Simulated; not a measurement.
# B2Cd2Sb2F2, HSE06: a self-consistent calculation at fixed positions

Program: an electronic-structure code (development build), plane waves with its own PAW datasets. The cell is a known structure type with other elements put in, at an estimated volume. It was generated, and needn't be a real material.

## Input

Lengths are in Å, energies in eV and positions fractional. Keys for the starting density, mixing and convergence are left out.

```yaml
crystal:
  lattice:
    - [4.005019, 0.0, 0.0]
    - [0.0, 4.005019, 0.0]
    - [0.0, 0.0, 8.518712]
  atoms:
    - { symbol: B, position: [0.25, 0.25, 0.35865] }
    - { symbol: B, position: [0.75, 0.75, 0.64135] }
    - { symbol: Cd, position: [0.25, 0.75, 0.0] }
    - { symbol: Cd, position: [0.75, 0.25, 0.0] }
    - { symbol: Sb, position: [0.25, 0.25, 0.81486] }
    - { symbol: Sb, position: [0.75, 0.75, 0.18514] }
    - { symbol: F, position: [0.25, 0.75, 0.5] }
    - { symbol: F, position: [0.75, 0.25, 0.5] }
kpoints:
  mp_grid: { grid: [3, 3, 1], shift: [0, 0, 0] }
magnetization:
  spin_polarized: false
scf:
  occupations: { method: fermi_dirac }
hamiltonian:
  pseudopotentials: { kind: paw }
  xc: hse06
basis:
  ecutwfc: 420
```

## Result

The hybrid ran on the mesh above. Its free energy and density were then corrected to a 5×5×2 mesh, by adding the change that a PBE run showed between the two meshes.

- Free energy: -31407.6946 eV per cell, -3925.9618 eV per atom (its zero depends on the PAW datasets)
- Valence electrons: 90
- k-points at the start of the run: 3
- Spin: not polarised

Electrons near each atom are the smooth valence density's integral over a sphere (radii in Å: B 1.15, Cd 1.40, Sb 1.40, F 0.96). The spheres may overlap, only waves up to 11 Å⁻¹ are summed, and the values aren't ionic charges.

| Atom | Electrons |
|---|---|
| B 1 | 1.78 |
| B 2 | 1.78 |
| Cd 3 | 19.38 |
| Cd 4 | 19.38 |
| Sb 5 | 13.39 |
| Sb 6 | 13.39 |
| F 7 | 6.62 |
| F 8 | 6.62 |

Long-wave Fourier components of the smooth valence density, as its integral over the cell times exp(-iG·r), in electrons:

| h k l | d, Å | Re | Im |
|---|---|---|---|
| 0 0 1 | 8.519 | 31.7 | 0.00 |
| 0 0 2 | 4.259 | 28.5 | 0.00 |
| 0 1 1 | 3.624 | 16.4 | 0.00 |
| 0 1 -1 | 3.624 | -16.4 | 0.00 |
| 1 0 1 | 3.624 | 16.4 | 0.00 |
| 1 0 -1 | 3.624 | -16.4 | 0.00 |
| 0 1 2 | 2.918 | 14.6 | 0.00 |
| 0 1 -2 | 2.918 | -14.6 | 0.00 |
| 1 0 2 | 2.918 | 14.6 | 0.00 |
| 1 0 -2 | 2.918 | -14.6 | 0.00 |
| 0 0 3 | 2.840 | 1.12 | 0.00 |
| 1 1 0 | 2.832 | 17.7 | 0.00 |
| 1 -1 0 | 2.832 | -17.7 | 0.00 |
| 1 1 1 | 2.687 | 9.03 | 0.00 |

This state isn't known to be the ground state.
